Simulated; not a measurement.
# H4Te8, r2SCAN: a self-consistent calculation at fixed positions

Program: an electronic-structure code (development build), plane waves with its own PAW datasets. The cell is a known structure type with other elements put in, then strained and with its atoms displaced. It was generated, and needn't be a real material.

## Input

Lengths are in Å, energies in eV and positions fractional. Keys for the starting density, mixing and convergence are left out.

```yaml
crystal:
  lattice:
    - [6.05337, -0.014355, 0.012547]
    - [-0.007989, 3.386875, -0.003791]
    - [0.028101, -0.015257, 13.519147]
  atoms:
    - { symbol: H, position: [0.548249, 0.988993, 0.973891] }
    - { symbol: H, position: [0.444031, 0.456391, 0.471342] }
    - { symbol: H, position: [0.921561, 0.504741, 0.004798] }
    - { symbol: H, position: [0.089988, 0.995755, 0.51034] }
    - { symbol: Te, position: [0.289043, 0.480479, 0.107718] }
    - { symbol: Te, position: [0.701571, 0.018696, 0.589318] }
    - { symbol: Te, position: [0.325914, 0.975037, 0.349387] }
    - { symbol: Te, position: [0.637372, 0.542615, 0.847992] }
    - { symbol: Te, position: [0.85998, 0.489257, 0.387557] }
    - { symbol: Te, position: [0.14212, 0.023055, 0.9059] }
    - { symbol: Te, position: [0.815844, 0.997567, 0.133917] }
    - { symbol: Te, position: [0.191684, 0.503379, 0.630653] }
kpoints:
  mp_grid: { grid: [3, 5, 2], shift: [0.0, 0.5, 0.5] }
magnetization:
  spin_polarized: false
scf:
  occupations: { method: cold, width: 0.0149 }
  lower_state_search: "off"
hamiltonian:
  pseudopotentials: { kind: paw }
  xc: r2scan
basis:
  ecutwfc: 500
```

## Result

- Free energy: -56011.5910 eV per cell, -4667.6326 eV per atom (its zero depends on the PAW datasets)
- Energy extrapolated to zero smearing: -56011.5909 eV per cell
- Valence electrons: 132
- k-points at the start of the run: 15
- Spin: not polarised

Electrons near each atom are the smooth valence density's integral over a sphere (radii in Å: H 0.66, Te 1.40). The spheres may overlap, only waves up to 11 Å⁻¹ are summed, and the values aren't ionic charges.

| Atom | Electrons |
|---|---|
| H 1 | 0.48 |
| H 2 | 0.48 |
| H 3 | 0.48 |
| H 4 | 0.48 |
| Te 5 | 13.87 |
| Te 6 | 13.86 |
| Te 7 | 13.85 |
| Te 8 | 13.85 |
| Te 9 | 13.87 |
| Te 10 | 13.86 |
| Te 11 | 13.85 |
| Te 12 | 13.85 |

Long-wave Fourier components of the smooth valence density, as its integral over the cell times exp(-iG·r), in electrons:

| h k l | d, Å | Re | Im |
|---|---|---|---|
| 0 0 1 | 13.519 | -0.30 | -2.99 |
| 0 0 2 | 6.760 | 8.49 | -0.47 |
| 1 0 0 | 6.053 | 4.94 | -2.42 |
| 1 0 1 | 5.533 | -1.89 | -9.94 |
| 1 0 -1 | 5.516 | 2.35 | -2.89 |
| 1 0 2 | 4.519 | 5.08 | -1.53 |
| 0 0 3 | 4.506 | -0.65 | 3.04 |
| 1 0 -2 | 4.500 | 5.68 | 1.92 |
| 1 0 3 | 3.622 | 7.02 | -20.4 |
| 1 0 -3 | 3.607 | 2.03 | -19.2 |
| 0 1 0 | 3.387 | 0.17 | -0.02 |
| 0 0 4 | 3.380 | -66.4 | -10.2 |
| 0 1 -1 | 3.287 | 2.54 | 7.12 |
| 0 1 1 | 3.284 | 1.00 | -6.80 |

This state isn't known to be the ground state.
